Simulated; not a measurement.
# Ba2Ti2O6, r2SCAN +U: a self-consistent calculation at fixed positions

Program: an electronic-structure code (development build), plane waves with its own PAW datasets. The cell matches entry 9014645 of the Crystallography Open Database, at 1.037 times its volume per atom.

## Input

Lengths are in Å, energies in eV and positions fractional. Keys for the starting density, mixing and convergence are left out.

```yaml
crystal:
  lattice:
    - [-4.03389025, 0.0, 0.0]
    - [0.0, -5.74268887, 5.7593892]
    - [0.0, 2.87134443, 2.8796946]
  atoms:
    - { symbol: Ba, position: [0.0, 0.0, 0.0] }
    - { symbol: Ba, position: [0.0, 0.5, 0.0] }
    - { symbol: Ti, position: [0.5, 0.2562, 0.5124] }
    - { symbol: Ti, position: [0.5, 0.7562, 0.5124] }
    - { symbol: O, position: [0.0, 0.2437, 0.4874] }
    - { symbol: O, position: [0.0, 0.7437, 0.4874] }
    - { symbol: O, position: [0.5, 0.49592, 0.50524] }
    - { symbol: O, position: [0.5, 0.99592, 0.50524] }
    - { symbol: O, position: [0.5, 0.25262, 0.99184] }
    - { symbol: O, position: [0.5, 0.75262, 0.99184] }
kpoints:
  mp_grid: { grid: [5, 3, 5], shift: [0.0, 0.5, 0.0] }
magnetization:
  spin_polarized: true
scf:
  occupations: { method: fermi_dirac }
hamiltonian:
  pseudopotentials: { kind: paw }
  xc: r2scan
  hubbard:
    projectors: all-electron-ortho-atomic
    sites: [{ species: Ti, l: d, u_eff: 2.52 }]
basis:
  ecutwfc: 500
```

## Result

- Free energy: -20363.1839 eV per cell, -2036.3184 eV per atom (its zero depends on the PAW datasets)
- Energy extrapolated to zero smearing: -20363.1839 eV per cell
- Valence electrons: 80
- k-points at the start of the run: 24
- Spin: collinear, with every site's spin moment under 0.01 μB

Electrons near each atom are the smooth valence density's integral over a sphere (radii in Å: Ba 1.40, Ti 1.40, O 0.95). The spheres may overlap, only waves up to 11 Å⁻¹ are summed, and the values aren't ionic charges.

| Atom | Electrons |
|---|---|
| Ba 1 | 7.41 |
| Ba 2 | 7.41 |
| Ti 3 | 11.42 |
| Ti 4 | 11.42 |
| O 5 | 5.73 |
| O 6 | 5.73 |
| O 7 | 5.73 |
| O 8 | 5.73 |
| O 9 | 5.73 |
| O 10 | 5.73 |

Long-wave Fourier components of the smooth valence density, as its integral over the cell times exp(-iG·r), in electrons:

| h k l | d, Å | Re | Im |
|---|---|---|---|
| 0 2 0 | 4.067 | -16.9 | 1.42 |
| 0 0 1 | 4.067 | -16.9 | 1.42 |
| 1 0 0 | 4.034 | -17.0 | 0.00 |
| 0 2 1 | 2.880 | 10.9 | -1.12 |
| 0 2 -1 | 2.871 | 11.1 | 0.00 |
| 1 2 0 | 2.864 | 11.0 | -2.54 |
| 1 -2 0 | 2.864 | 11.0 | 2.54 |
| 1 0 1 | 2.864 | 11.0 | -2.54 |
| 1 0 -1 | 2.864 | 11.0 | 2.54 |
| 1 2 1 | 2.344 | 14.7 | 3.27 |
| 1 -2 -1 | 2.344 | 14.7 | -3.27 |
| 1 2 -1 | 2.339 | 14.5 | 0.00 |
| 1 -2 1 | 2.339 | 14.5 | 0.00 |
| 0 4 0 | 2.033 | 30.2 | -0.25 |

This state isn't known to be the ground state.
